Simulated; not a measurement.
# Li2PbSiS4, PBE: a self-consistent calculation at fixed positions

Program: an electronic-structure code (development build), plane waves with its own PAW datasets. The cell is a known structure type with other elements put in, at an estimated volume, with no exact symmetry. It was generated, and needn't be a real material.

## Input

Lengths are in Å, energies in eV and positions fractional. Keys for the starting density, mixing and convergence are left out.

```yaml
crystal:
  lattice:
    - [-3.26927485, 3.2651384, 3.95022429]
    - [3.26399242, -3.25436298, 3.93680664]
    - [3.29627214, 3.28136026, -3.94122047]
  atoms:
    - { symbol: Li, position: [0.753441, 0.25457, 0.489817] }
    - { symbol: Li, position: [0.252453, 0.740152, 0.485199] }
    - { symbol: Pb, position: [0.52066, 0.501179, 0.016675] }
    - { symbol: Si, position: [0.997759, 0.028175, 0.981999] }
    - { symbol: S, position: [0.336036, 0.339905, 0.385824] }
    - { symbol: S, position: [0.655964, 0.016546, 0.977903] }
    - { symbol: S, position: [0.944823, 0.979793, 0.603258] }
    - { symbol: S, position: [0.038299, 0.641203, 0.010431] }
kpoints:
  mp_grid: { grid: [4, 4, 4], shift: [0.0, 0.0, 0.0] }
magnetization:
  spin_polarized: false
scf:
  occupations: { method: fermi_dirac, width: 0.0447 }
hamiltonian:
  pseudopotentials: { kind: paw }
  xc: pbe
basis:
  ecutwfc: 420
```

## Result

- Free energy: -16566.8089 eV per cell, -2070.8511 eV per atom (its zero depends on the PAW datasets)
- Energy extrapolated to zero smearing: -16566.8089 eV per cell
- Valence electrons: 48
- k-points at the start of the run: 36
- Spin: not polarised

Electrons near each atom are the smooth valence density's integral over a sphere (radii in Å: Li 1.40, Pb 1.40, Si 1.40, S 1.32). The spheres may overlap, only waves up to 11 Å⁻¹ are summed, and the values aren't ionic charges.

| Atom | Electrons |
|---|---|
| Li 1 | 2.76 |
| Li 2 | 2.80 |
| Pb 3 | 11.75 |
| Si 4 | 3.99 |
| S 5 | 5.42 |
| S 6 | 5.48 |
| S 7 | 5.46 |
| S 8 | 5.27 |

Long-wave Fourier components of the smooth valence density, as its integral over the cell times exp(-iG·r), in electrons:

| h k l | d, Å | Re | Im |
|---|---|---|---|
| 1 0 -1 | 5.047 | -3.80 | 0.92 |
| 1 0 0 | 5.044 | -4.34 | 1.74 |
| 0 1 0 | 5.040 | -4.83 | -0.54 |
| 0 1 -1 | 5.030 | -5.82 | -1.36 |
| 0 0 1 | 4.653 | 9.82 | -1.11 |
| 1 -1 0 | 4.615 | 10.1 | 1.09 |
| 1 1 -1 | 3.943 | 1.01 | -0.57 |
| 1 -1 -1 | 3.280 | 4.85 | -0.25 |
| 1 -1 1 | 3.273 | 2.99 | -1.72 |
| 1 1 0 | 3.010 | 10.9 | 7.26 |
| 1 1 -2 | 3.007 | 11.7 | 8.60 |
| 2 0 -1 | 3.002 | 11.9 | -10.2 |
| 0 2 -1 | 2.994 | 11.8 | -8.14 |
| 0 1 1 | 2.757 | -7.20 | 6.06 |

This state isn't known to be the ground state.
